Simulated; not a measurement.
# Sn8Tm4Li4, r2SCAN: a self-consistent calculation at fixed positions

Program: an electronic-structure code (development build), plane waves with its own PAW datasets. The cell is a known structure type with other elements put in, then strained and with its atoms displaced. It was generated, and needn't be a real material.

## Input

Lengths are in Å, energies in eV and positions fractional. Keys for the starting density, mixing and convergence are left out.

```yaml
crystal:
  lattice:
    - [8.111026, -0.26695, -0.06543]
    - [-0.136393, 4.127579, -0.037086]
    - [-0.090753, -0.100679, 11.464626]
  atoms:
    - { symbol: Sn, position: [0.215457, 0.264963, 0.056828] }
    - { symbol: Sn, position: [0.299982, 0.737972, 0.571034] }
    - { symbol: Sn, position: [0.718078, 0.28327, 0.423108] }
    - { symbol: Sn, position: [0.810761, 0.731123, 0.920999] }
    - { symbol: Sn, position: [0.143695, 0.223991, 0.691615] }
    - { symbol: Sn, position: [0.349713, 0.709476, 0.18752] }
    - { symbol: Sn, position: [0.668225, 0.240719, 0.803975] }
    - { symbol: Sn, position: [0.8254, 0.747543, 0.326642] }
    - { symbol: Tm, position: [0.154902, 0.273622, 0.3417] }
    - { symbol: Tm, position: [0.373694, 0.764627, 0.881681] }
    - { symbol: Tm, position: [0.658856, 0.251844, 0.147234] }
    - { symbol: Tm, position: [0.857294, 0.74337, 0.641578] }
    - { symbol: Li, position: [0.508178, 0.258414, 0.631561] }
    - { symbol: Li, position: [0.996004, 0.785478, 0.089468] }
    - { symbol: Li, position: [0.978479, 0.19771, 0.891119] }
    - { symbol: Li, position: [0.501784, 0.748199, 0.400944] }
kpoints:
  mp_grid: { grid: [3, 5, 2], shift: [0.0, 0.0, 0.5] }
magnetization:
  spin_polarized: false
scf:
  occupations: { method: fermi_dirac }
  lower_state_search: standard
hamiltonian:
  pseudopotentials: { kind: paw }
  xc: r2scan
basis:
  ecutwfc: 500
```

## Result

- Free energy: -100822.5194 eV per cell, -6301.4075 eV per atom (its zero depends on the PAW datasets)
- Energy extrapolated to zero smearing: -100821.8832 eV per cell
- Valence electrons: 216
- k-points at the start of the run: 15
- Spin: not polarised

Electrons near each atom are the smooth valence density's integral over a sphere (radii in Å: Sn 1.40, Tm 1.40, Li 1.40). The spheres may overlap, only waves up to 11 Å⁻¹ are summed, and the values aren't ionic charges.

| Atom | Electrons |
|---|---|
| Sn 1 | 12.51 |
| Sn 2 | 12.39 |
| Sn 3 | 12.65 |
| Sn 4 | 12.54 |
| Sn 5 | 12.39 |
| Sn 6 | 12.49 |
| Sn 7 | 12.54 |
| Sn 8 | 12.65 |
| Tm 9 | 20.80 |
| Tm 10 | 20.79 |
| Tm 11 | 20.79 |
| Tm 12 | 20.84 |
| Li 13 | 2.95 |
| Li 14 | 2.89 |
| Li 15 | 3.14 |
| Li 16 | 2.92 |

Long-wave Fourier components of the smooth valence density, as its integral over the cell times exp(-iG·r), in electrons:

| h k l | d, Å | Re | Im |
|---|---|---|---|
| 0 0 1 | 11.462 | 2.97 | -1.18 |
| 1 0 0 | 8.097 | -0.23 | 4.22 |
| 1 0 -1 | 6.667 | -19.1 | -7.38 |
| 1 0 1 | 6.561 | -24.9 | -1.09 |
| 0 0 2 | 5.731 | -17.7 | 2.96 |
| 1 0 -2 | 4.715 | -2.19 | -3.95 |
| 1 0 2 | 4.641 | -3.02 | -7.00 |
| 0 1 0 | 4.120 | -6.41 | 0.18 |
| 2 0 0 | 4.048 | -60.5 | 6.94 |
| 0 1 -1 | 3.901 | 33.7 | -8.95 |
| 0 1 1 | 3.855 | -26.8 | 6.98 |
| 2 0 -1 | 3.838 | 31.8 | -7.19 |
| 0 0 3 | 3.821 | 10.1 | 8.50 |
| 2 0 1 | 3.797 | -26.1 | 13.1 |

This state isn't known to be the ground state.
